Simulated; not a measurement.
# V2O2, PBE: a self-consistent calculation at fixed positions

Program: an electronic-structure code (development build), plane waves with its own PAW datasets. The cell is a known structure type with other elements put in, at an estimated volume. It was generated, and needn't be a real material.

## Input

Lengths are in Å, energies in eV and positions fractional. Keys for the starting density, mixing and convergence are left out.

```yaml
crystal:
  lattice:
    - [4.41115982, 2.20557991, 2.20557991]
    - [2.20557991, 4.41115982, 2.20557991]
    - [2.20557991, 2.20557991, 4.41115982]
  atoms:
    - { symbol: V, position: [0.0, 0.0, 0.0], spin: 3.0 }
    - { symbol: V, position: [0.5, 0.5, 0.5], spin: -3.0 }
    - { symbol: O, position: [0.25, 0.25, 0.25] }
    - { symbol: O, position: [0.75, 0.75, 0.75] }
kpoints:
  mp_grid: { grid: [7, 7, 7], shift: [0.5, 0.5, 0.5] }
magnetization:
  spin_polarized: true
scf:
  occupations: { method: fermi_dirac }
hamiltonian:
  pseudopotentials: { kind: paw }
  xc: pbe
basis:
  ecutwfc: 420
```

## Result

- Free energy: -6960.8261 eV per cell, -1740.2065 eV per atom (its zero depends on the PAW datasets)
- Energy extrapolated to zero smearing: -6960.8109 eV per cell
- Valence electrons: 38
- k-points at the start of the run: 44
- Spin: collinear
- Total spin moment of the cell: about 0.0 μB

Electrons near each atom are the smooth valence density's integral over a sphere (radii in Å: V 1.40, O 0.95). The spheres may overlap, only waves up to 11 Å⁻¹ are summed, and the values aren't ionic charges. The spin moments are the program's own, from other spheres that don't overlap.

| Atom | Electrons | Spin moment, μB |
|---|---|---|
| V 1 | 12.20 | 2.09 |
| V 2 | 12.20 | -2.09 |
| O 3 | 5.69 | 0.00 |
| O 4 | 5.69 | 0.00 |

Long-wave Fourier components of the smooth valence density, as its integral over the cell times exp(-iG·r), in electrons:

| h k l | d, Å | Re | Im |
|---|---|---|---|
| 1 1 0 | 2.547 | 6.91 | 0.00 |
| 2 2 2 | 2.547 | 6.94 | 0.00 |
| 0 1 1 | 2.547 | 6.91 | 0.00 |
| 1 0 1 | 2.547 | 6.91 | 0.00 |
| 1 1 2 | 2.206 | 19.7 | 0.00 |
| 1 2 1 | 2.206 | 19.7 | 0.00 |
| 2 1 1 | 2.206 | 19.7 | 0.00 |
| 2 3 3 | 1.560 | 12.1 | 0.00 |
| 3 2 3 | 1.560 | 12.1 | 0.00 |
| 3 3 2 | 1.560 | 12.1 | 0.00 |
| 0 1 -1 | 1.560 | 12.1 | 0.00 |
| 1 0 -1 | 1.560 | 12.1 | 0.00 |
| 1 -1 0 | 1.560 | 12.1 | 0.00 |
| 2 1 3 | 1.330 | 3.24 | 0.00 |

This state isn't known to be the ground state.
